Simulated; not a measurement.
# O2Cr2Te, a composed functional: a self-consistent calculation at fixed positions

Program: an electronic-structure code (development build), plane waves with its own PAW datasets. The cell is a slab in vacuum. It was generated, and needn't be a real material.

## Input

Lengths are in Å, energies in eV and positions fractional. Keys for the starting density, mixing and convergence are left out.

```yaml
crystal:
  lattice:
    - [5.875992, 0.0, 0.0]
    - [0.85902, 3.384022, 0.0]
    - [0.0, 0.0, 19.19413746]
  atoms:
    - { symbol: O, position: [0.539752, 0.21892, 0.47038978] }
    - { symbol: O, position: [0.5745, 0.663694, 0.53559853] }
    - { symbol: Cr, position: [0.456956, 0.24577, 0.55715645] }
    - { symbol: Cr, position: [0.720772, 0.663278, 0.44284355] }
    - { symbol: Te, position: [0.087999, 0.999083, 0.47811009] }
kpoints:
  mp_grid: { grid: [3, 5, 1], shift: [0.0, 0.5, 0.0] }
magnetization:
  spin_polarized: false
scf:
  occupations: { method: fermi_dirac }
  lower_state_search: "off"
hamiltonian:
  pseudopotentials: { kind: paw }
  xc: { exchange: r2scan, correlation: pbesol }
efield:
  axis: 3
  dipole_correction: true
basis:
  ecutwfc: 500
```

## Result

- Free energy: -14910.2748 eV per cell, -2982.0550 eV per atom (its zero depends on the PAW datasets)
- Energy extrapolated to zero smearing: -14910.1627 eV per cell
- Valence electrons: 56
- k-points at the start of the run: 8
- Spin: not polarised

Electrons near each atom are the smooth valence density's integral over a sphere (radii in Å: O 0.95, Cr 1.40, Te 1.40). The spheres may overlap, only waves up to 11 Å⁻¹ are summed, and the values aren't ionic charges.

| Atom | Electrons |
|---|---|
| O 1 | 5.74 |
| O 2 | 5.75 |
| Cr 3 | 14.16 |
| Cr 4 | 13.24 |
| Te 5 | 14.07 |

Long-wave Fourier components of the smooth valence density, as its integral over the cell times exp(-iG·r), in electrons:

| h k l | d, Å | Re | Im |
|---|---|---|---|
| 0 0 1 | 19.194 | -53.2 | -1.97 |
| 0 0 2 | 9.597 | 45.4 | 3.71 |
| 0 0 3 | 6.398 | -34.2 | -5.08 |
| 1 0 0 | 5.695 | -12.7 | 5.49 |
| 1 0 1 | 5.460 | 15.5 | -9.82 |
| 1 0 -1 | 5.460 | 7.78 | -0.03 |
| 1 0 2 | 4.898 | -15.8 | 12.4 |
| 1 0 -2 | 4.898 | -1.86 | -5.70 |
| 0 0 4 | 4.798 | 21.5 | 6.03 |
| 1 0 3 | 4.254 | 13.5 | -13.0 |
| 1 0 -3 | 4.254 | -4.03 | 10.8 |
| 0 0 5 | 3.839 | -9.24 | -6.59 |
| 1 0 4 | 3.670 | -9.06 | 11.7 |
| 1 0 -4 | 3.670 | 8.89 | -14.6 |

This state isn't known to be the ground state.
